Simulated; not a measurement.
# WO2H2, PBE: a self-consistent calculation at fixed positions

Program: an electronic-structure code (development build), plane waves with its own PAW datasets. The system is an isolated atom, molecule or cluster in a periodic box.

## Input

Lengths are in Å, energies in eV and positions fractional. Keys for the starting density, mixing and convergence are left out.

```yaml
crystal:
  lattice:
    - [16.767624, 0.0, 0.0]
    - [0.0, 16.767624, 0.0]
    - [0.0, 0.0, 16.767624]
  atoms:
    - { symbol: W, position: [0.5, 0.5, 0.5] }
    - { symbol: O, position: [0.5, 0.5, 0.630033511] }
    - { symbol: H, position: [0.5, 0.552482093, 0.654485395] }
    - { symbol: O, position: [0.5, 0.5, 0.369966489] }
    - { symbol: H, position: [0.5, 0.552482093, 0.345514605] }
kpoints:
  mp_grid: { grid: [1, 1, 1], shift: [0.0, 0.0, 0.0] }
magnetization:
  spin_polarized: false
scf:
  occupations: { method: fermi_dirac }
  lower_state_search: "off"
hamiltonian:
  pseudopotentials: { kind: paw }
  xc: pbe
basis:
  ecutwfc: 420
```

## Result

- Free energy: -11544.0282 eV per cell, -2308.8056 eV per atom (its zero depends on the PAW datasets)
- Energy extrapolated to zero smearing: -11543.8713 eV per cell
- Valence electrons: 28
- k-points at the start of the run: 1
- Spin: not polarised

Electrons near each atom are the smooth valence density's integral over a sphere (radii in Å: W 1.40, O 0.95, H 0.66). The spheres may overlap, only waves up to 11 Å⁻¹ are summed, and the values aren't ionic charges.

| Atom | Electrons |
|---|---|
| W 1 | 11.75 |
| O 2 | 5.71 |
| H 3 | 1.03 |
| O 4 | 5.71 |
| H 5 | 1.03 |

Long-wave Fourier components of the smooth valence density, as its integral over the cell times exp(-iG·r), in electrons:

| h k l | d, Å | Re | Im |
|---|---|---|---|
| 0 0 1 | 16.768 | -22.9 | 0.00 |
| 0 1 0 | 16.768 | -27.4 | 0.48 |
| 1 0 0 | 16.768 | -27.5 | 0.00 |
| 0 1 1 | 11.857 | 22.4 | -0.30 |
| 0 1 -1 | 11.857 | 22.4 | -0.30 |
| 1 0 1 | 11.857 | 22.4 | 0.00 |
| 1 0 -1 | 11.857 | 22.4 | 0.00 |
| 1 1 0 | 11.857 | 26.9 | -0.47 |
| 1 -1 0 | 11.857 | 26.9 | 0.47 |
| 1 1 1 | 9.681 | -21.9 | 0.30 |
| 1 1 -1 | 9.681 | -21.9 | 0.30 |
| 1 -1 1 | 9.681 | -21.9 | -0.30 |
| 1 -1 -1 | 9.681 | -21.9 | -0.30 |
| 0 0 2 | 8.384 | 11.2 | 0.00 |

This state isn't known to be the ground state.
